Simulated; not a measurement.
# HgGd, PBE: a self-consistent calculation at fixed positions

Program: an electronic-structure code (development build), plane waves with its own PAW datasets. The cell is a known structure type with other elements put in, then strained and with its atoms displaced. It was generated, and needn't be a real material.

## Input

Lengths are in Å, energies in eV and positions fractional. Keys for the starting density, mixing and convergence are left out.

```yaml
crystal:
  lattice:
    - [3.852011, 0.058304, -0.097348]
    - [0.058304, 3.735639, 0.106311]
    - [-0.097348, 0.106311, 3.840953]
  atoms:
    - { symbol: Hg, position: [0.97452, 0.954471, 0.974574] }
    - { symbol: Gd, position: [0.522247, 0.468917, 0.500195] }
kpoints:
  mp_grid: { grid: [5, 5, 5], shift: [0.5, 0.5, 0.5] }
magnetization:
  spin_polarized: false
scf:
  occupations: { method: fermi_dirac }
  lower_state_search: "off"
hamiltonian:
  pseudopotentials: { kind: paw }
  xc: pbe
basis:
  ecutwfc: 420
```

## Result

- Free energy: -23139.7679 eV per cell, -11569.8839 eV per atom (its zero depends on the PAW datasets)
- Energy extrapolated to zero smearing: -23139.3363 eV per cell
- Valence electrons: 38
- k-points at the start of the run: 63
- Spin: not polarised

Electrons near each atom are the smooth valence density's integral over a sphere (radii in Å: Hg 1.40, Gd 1.40). The spheres may overlap, only waves up to 11 Å⁻¹ are summed, and the values aren't ionic charges.

| Atom | Electrons |
|---|---|
| Hg 1 | 18.65 |
| Gd 2 | 15.82 |

Long-wave Fourier components of the smooth valence density, as the integral over the cell of the density times exp(-iG·r), in electrons:

| h k l | d, Å | Re | Im |
|---|---|---|---|
| 1 0 0 | 3.847 | 2.23 | 4.14 |
| 0 0 1 | 3.833 | 2.11 | 2.39 |
| 0 1 0 | 3.730 | 1.92 | 1.73 |
| 1 0 -1 | 2.788 | 21.5 | -1.36 |
| 0 1 1 | 2.753 | 20.0 | 6.86 |
| 1 1 0 | 2.723 | 19.9 | 5.46 |
| 1 0 1 | 2.647 | 19.8 | 2.17 |
| 1 -1 0 | 2.635 | 19.8 | -4.46 |
| 0 1 -1 | 2.600 | 19.9 | 3.17 |
| 1 -1 -1 | 2.253 | 1.26 | 0.03 |
| 1 1 1 | 2.225 | -0.44 | 4.70 |
| 1 1 -1 | 2.214 | 0.80 | 2.08 |
| 1 -1 1 | 2.098 | 1.44 | 2.66 |
| 2 0 0 | 1.923 | 12.9 | 0.56 |

This state isn't known to be the ground state. Spin polarisation was switched off, and a magnetic state may lie much lower.
